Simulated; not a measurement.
# PbMnO3, r2SCAN: a self-consistent calculation at fixed positions

Program: an electronic-structure code (development build), plane waves with its own PAW datasets. The cell is a known structure type with other elements put in, at an estimated volume. It was generated, and needn't be a real material.

## Input

Lengths are in Å, energies in eV and positions fractional. Keys for the starting density, mixing and convergence are left out.

```yaml
crystal:
  lattice:
    - [3.97253921, 0.0, 0.0]
    - [0.0, 3.97253921, 0.0]
    - [0.0, 0.0, 4.10825953]
  atoms:
    - { symbol: Pb, position: [0.0, 0.0, 0.0] }
    - { symbol: Mn, position: [0.5, 0.5, 0.5284] }
    - { symbol: O, position: [0.5, 0.5, 0.084] }
    - { symbol: O, position: [0.5, 0.0, 0.582] }
    - { symbol: O, position: [0.0, 0.5, 0.582] }
kpoints:
  mp_grid: { grid: [5, 5, 5], shift: [0.5, 0.5, 0.0] }
magnetization:
  spin_polarized: false
scf:
  occupations: { method: fermi_dirac }
  lower_state_search: "off"
hamiltonian:
  pseudopotentials: { kind: paw }
  xc: r2scan
basis:
  ecutwfc: 500
```

## Result

- Free energy: -17528.6410 eV per cell, -3505.7282 eV per atom (its zero depends on the PAW datasets)
- Energy extrapolated to zero smearing: -17528.5332 eV per cell
- Valence electrons: 47
- k-points at the start of the run: 18
- Spin: not polarised

Electrons near each atom are the smooth valence density's integral over a sphere (radii in Å: Pb 1.40, Mn 1.40, O 0.95). The spheres may overlap, only waves up to 11 Å⁻¹ are summed, and the values aren't ionic charges.

| Atom | Electrons |
|---|---|
| Pb 1 | 11.72 |
| Mn 2 | 15.07 |
| O 3 | 5.61 |
| O 4 | 5.62 |
| O 5 | 5.62 |

Long-wave Fourier components of the smooth valence density, as the integral over the cell of the density times exp(-iG·r), in electrons:

| h k l | d, Å | Re | Im |
|---|---|---|---|
| 0 0 1 | 4.108 | -6.70 | 4.56 |
| 0 1 0 | 3.973 | -7.47 | 0.00 |
| 1 0 0 | 3.973 | -7.47 | 0.00 |
| 0 1 1 | 2.856 | 13.1 | 0.44 |
| 0 1 -1 | 2.856 | 13.1 | -0.44 |
| 1 0 1 | 2.856 | 13.1 | 0.44 |
| 1 0 -1 | 2.856 | 13.1 | -0.44 |
| 1 1 0 | 2.809 | 12.4 | 0.00 |
| 1 -1 0 | 2.809 | 12.4 | 0.00 |
| 1 1 1 | 2.319 | 6.45 | -3.92 |
| 1 1 -1 | 2.319 | 6.45 | 3.92 |
| 1 -1 1 | 2.319 | 6.45 | -3.92 |
| 1 -1 -1 | 2.319 | 6.45 | 3.92 |
| 0 0 2 | 2.054 | 16.4 | -10.7 |

This state isn't known to be the ground state. Spin polarisation was switched off, and a magnetic state may lie much lower.
